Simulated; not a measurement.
# Er2Ge2Au2, r2SCAN +U: a self-consistent calculation at fixed positions

Program: an electronic-structure code (development build), plane waves with its own PAW datasets. The cell is a known structure type with other elements put in, at an estimated volume. It was generated, and needn't be a real material.

## Input

Lengths are in Å, energies in eV and positions fractional. Keys for the starting density, mixing and convergence are left out.

```yaml
crystal:
  lattice:
    - [2.202115, 3.814175, 0.0]
    - [-2.202115, 3.814175, 0.0]
    - [0.0, 0.0, 6.998394]
  atoms:
    - { symbol: Er, position: [0.0, 0.0, 0.0012] }
    - { symbol: Er, position: [0.0, 0.0, 0.5012] }
    - { symbol: Ge, position: [0.3333, 0.3334, 0.298] }
    - { symbol: Ge, position: [0.6666, 0.6667, 0.798] }
    - { symbol: Au, position: [0.3333, 0.3334, 0.7] }
    - { symbol: Au, position: [0.6666, 0.6667, 0.2] }
kpoints:
  mp_grid: { grid: [5, 5, 3], shift: [0.0, 0.0, 0.5] }
magnetization:
  spin_polarized: false
scf:
  occupations: { method: fermi_dirac }
hamiltonian:
  pseudopotentials: { kind: paw }
  xc: r2scan
  hubbard:
    projectors: all-electron-ortho-atomic
    sites: [{ species: Er, l: f, u_eff: 5.36 }]
basis:
  ecutwfc: 500
```

## Result

- Free energy: -59128.3134 eV per cell, -9854.7189 eV per atom (its zero depends on the PAW datasets)
- Energy extrapolated to zero smearing: -59128.2325 eV per cell
- Valence electrons: 110
- k-points at the start of the run: 24
- Spin: not polarised

Electrons near each atom are the smooth valence density's integral over a sphere (radii in Å: Er 1.40, Ge 1.40, Au 1.40). The spheres may overlap, only waves up to 11 Å⁻¹ are summed, and the values aren't ionic charges.

| Atom | Electrons |
|---|---|
| Er 1 | 20.17 |
| Er 2 | 20.17 |
| Ge 3 | 13.16 |
| Ge 4 | 13.16 |
| Au 5 | 18.08 |
| Au 6 | 18.08 |

Eigenvalues of the Hubbard occupation matrices (for one spin):

- Er 1 4f: 0.00 0.95 0.97 0.97 1.00 1.00 1.00
- Er 2 4f: 0.00 0.95 0.97 0.97 1.00 1.00 1.00

Long-wave Fourier components of the smooth valence density, as its integral over the cell times exp(-iG·r), in electrons:

| h k l | d, Å | Re | Im |
|---|---|---|---|
| 0 1 0 | 3.814 | 8.40 | 0.01 |
| 1 0 0 | 3.814 | 8.40 | -0.01 |
| 1 1 0 | 3.814 | 8.42 | 0.00 |
| 0 0 2 | 3.499 | -6.68 | -4.09 |
| 0 1 1 | 3.349 | 4.10 | 12.2 |
| 0 1 -1 | 3.349 | -4.09 | 12.2 |
| 1 0 1 | 3.349 | 4.09 | 12.2 |
| 1 0 -1 | 3.349 | -4.10 | 12.2 |
| 1 1 1 | 3.349 | -4.10 | -12.2 |
| 1 1 -1 | 3.349 | 4.10 | -12.2 |
| 0 1 2 | 2.579 | 41.7 | 0.48 |
| 0 1 -2 | 2.579 | 41.7 | -0.49 |
| 1 0 2 | 2.579 | 41.7 | 0.49 |
| 1 0 -2 | 2.579 | 41.7 | -0.48 |

This state isn't known to be the ground state.
